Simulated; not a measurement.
# Pb3Ce, PBE: a self-consistent calculation at fixed positions

Program: an electronic-structure code (development build), plane waves with its own PAW datasets. The cell is a slab in vacuum. It was generated, and needn't be a real material.

## Input

Lengths are in Å, energies in eV and positions fractional. Keys for the starting density, mixing and convergence are left out.

```yaml
crystal:
  lattice:
    - [4.633126, 0.0, 0.0]
    - [0.259241, 4.926502, 0.0]
    - [0.0, 0.0, 19.37920212]
  atoms:
    - { symbol: Pb, position: [0.482208, 0.020028, 0.44378338] }
    - { symbol: Pb, position: [0.506463, 0.521739, 0.56138545] }
    - { symbol: Pb, position: [0.99214, 0.455306, 0.43861455] }
    - { symbol: Ce, position: [0.012897, 0.987588, 0.55540472] }
kpoints:
  mp_grid: { grid: [4, 4, 1], shift: [0.5, 0.0, 0.0] }
magnetization:
  spin_polarized: true
scf:
  occupations: { method: fermi_dirac }
hamiltonian:
  pseudopotentials: { kind: paw }
  xc: pbe
efield:
  axis: 3
  dipole_correction: true
basis:
  ecutwfc: 420
```

## Result

- Free energy: -42294.1902 eV per cell, -10573.5475 eV per atom (its zero depends on the PAW datasets)
- Energy extrapolated to zero smearing: -42294.0532 eV per cell
- Valence electrons: 54
- k-points at the start of the run: 8
- Spin: collinear
- Total spin moment of the cell: about 1.0 μB

Electrons near each atom are the smooth valence density's integral over a sphere (radii in Å: Pb 1.40, Ce 1.40). The spheres may overlap, only waves up to 11 Å⁻¹ are summed, and the values aren't ionic charges. The spin moments are the program's own, from other spheres that don't overlap.

| Atom | Electrons | Spin moment, μB |
|---|---|---|
| Pb 1 | 12.08 | 0.01 |
| Pb 2 | 12.10 | 0.01 |
| Pb 3 | 12.03 | 0.00 |
| Ce 4 | 9.37 | 0.90 |

Long-wave Fourier components of the smooth valence density, as its integral over the cell times exp(-iG·r), in electrons:

| h k l | d, Å | Re | Im |
|---|---|---|---|
| 0 0 1 | 19.379 | -49.4 | -0.81 |
| 0 0 2 | 9.690 | 36.9 | 1.57 |
| 0 0 3 | 6.460 | -20.4 | -2.18 |
| 0 1 0 | 4.926 | -2.43 | -2.23 |
| 0 0 4 | 4.845 | 3.86 | 2.52 |
| 0 1 1 | 4.775 | -0.31 | 0.81 |
| 0 1 -1 | 4.775 | 4.30 | 3.29 |
| 1 0 0 | 4.627 | -2.88 | -0.83 |
| 1 0 1 | 4.500 | 2.49 | -1.01 |
| 1 0 -1 | 4.500 | 2.80 | 2.58 |
| 0 1 2 | 4.391 | 3.26 | 0.69 |
| 0 1 -2 | 4.391 | -4.94 | -3.80 |
| 1 0 2 | 4.175 | -1.75 | 2.41 |
| 1 0 -2 | 4.175 | -2.31 | -3.73 |

This state isn't known to be the ground state. An open f shell has many self-consistent states, and a run often ends in a higher one.
